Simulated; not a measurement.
# Ga2Ni4Hf2, PBE: a self-consistent calculation at fixed positions

Program: an electronic-structure code (development build), plane waves with its own PAW datasets. The cell is disordered. It was generated, and needn't be a real material.

## Input

Lengths are in Å, energies in eV and positions fractional. Keys for the starting density, mixing and convergence are left out.

```yaml
crystal:
  lattice:
    - [5.236402, -0.32311, -0.342115]
    - [0.339072, 5.157307, -0.241573]
    - [-1.088549, 0.917383, 4.688181]
  atoms:
    - { symbol: Ga, position: [0.258611, 0.765927, 0.611593] }
    - { symbol: Ga, position: [0.950887, 0.43795, 0.424682] }
    - { symbol: Ni, position: [0.457755, 0.360264, 0.847191] }
    - { symbol: Ni, position: [0.266323, 0.166709, 0.337682] }
    - { symbol: Ni, position: [0.871032, 0.878376, 0.225588] }
    - { symbol: Ni, position: [0.401695, 0.85534, 0.09047] }
    - { symbol: Hf, position: [0.75658, 0.043859, 0.668589] }
    - { symbol: Hf, position: [0.978978, 0.519321, 0.923533] }
kpoints:
  mp_grid: { grid: [4, 4, 4], shift: [0.0, 0.5, 0.5] }
magnetization:
  spin_polarized: false
scf:
  occupations: { method: fermi_dirac }
  lower_state_search: "off"
hamiltonian:
  pseudopotentials: { kind: paw }
  xc: pbe
basis:
  ecutwfc: 420
```

## Result

- Free energy: -62366.1156 eV per cell, -7795.7645 eV per atom (its zero depends on the PAW datasets)
- Energy extrapolated to zero smearing: -62366.0123 eV per cell
- Valence electrons: 150
- k-points at the start of the run: 32
- Spin: not polarised

Electrons near each atom are the smooth valence density's integral over a sphere (radii in Å: Ga 1.40, Ni 1.38, Hf 1.40). The spheres may overlap, only waves up to 11 Å⁻¹ are summed, and the values aren't ionic charges.

| Atom | Electrons |
|---|---|
| Ga 1 | 12.57 |
| Ga 2 | 12.69 |
| Ni 3 | 17.52 |
| Ni 4 | 17.83 |
| Ni 5 | 17.92 |
| Ni 6 | 17.54 |
| Hf 7 | 24.09 |
| Hf 8 | 24.29 |

Long-wave Fourier components of the smooth valence density, as the integral over the cell of the density times exp(-iG·r), in electrons:

| h k l | d, Å | Re | Im |
|---|---|---|---|
| 0 1 0 | 5.126 | 9.39 | 1.05 |
| 1 0 0 | 5.018 | 13.6 | -0.78 |
| 0 0 1 | 4.638 | 7.03 | 6.02 |
| 1 0 -1 | 4.064 | 6.93 | 6.69 |
| 0 1 1 | 3.698 | -8.63 | -5.15 |
| 1 1 0 | 3.673 | -19.3 | 17.7 |
| 1 -1 0 | 3.504 | -18.2 | 1.97 |
| 1 -1 -1 | 3.317 | 3.79 | 10.9 |
| 0 1 -1 | 3.229 | -27.1 | 28.1 |
| 1 1 -1 | 3.066 | 15.4 | -22.8 |
| 1 0 1 | 2.990 | -19.2 | -10.6 |
| 1 1 1 | 2.723 | -32.1 | 19.2 |
| 0 2 0 | 2.563 | 14.9 | 21.8 |
| 2 0 -1 | 2.548 | 22.6 | 9.40 |

This state isn't known to be the ground state. Spin polarisation was switched off, and a magnetic state may lie much lower.
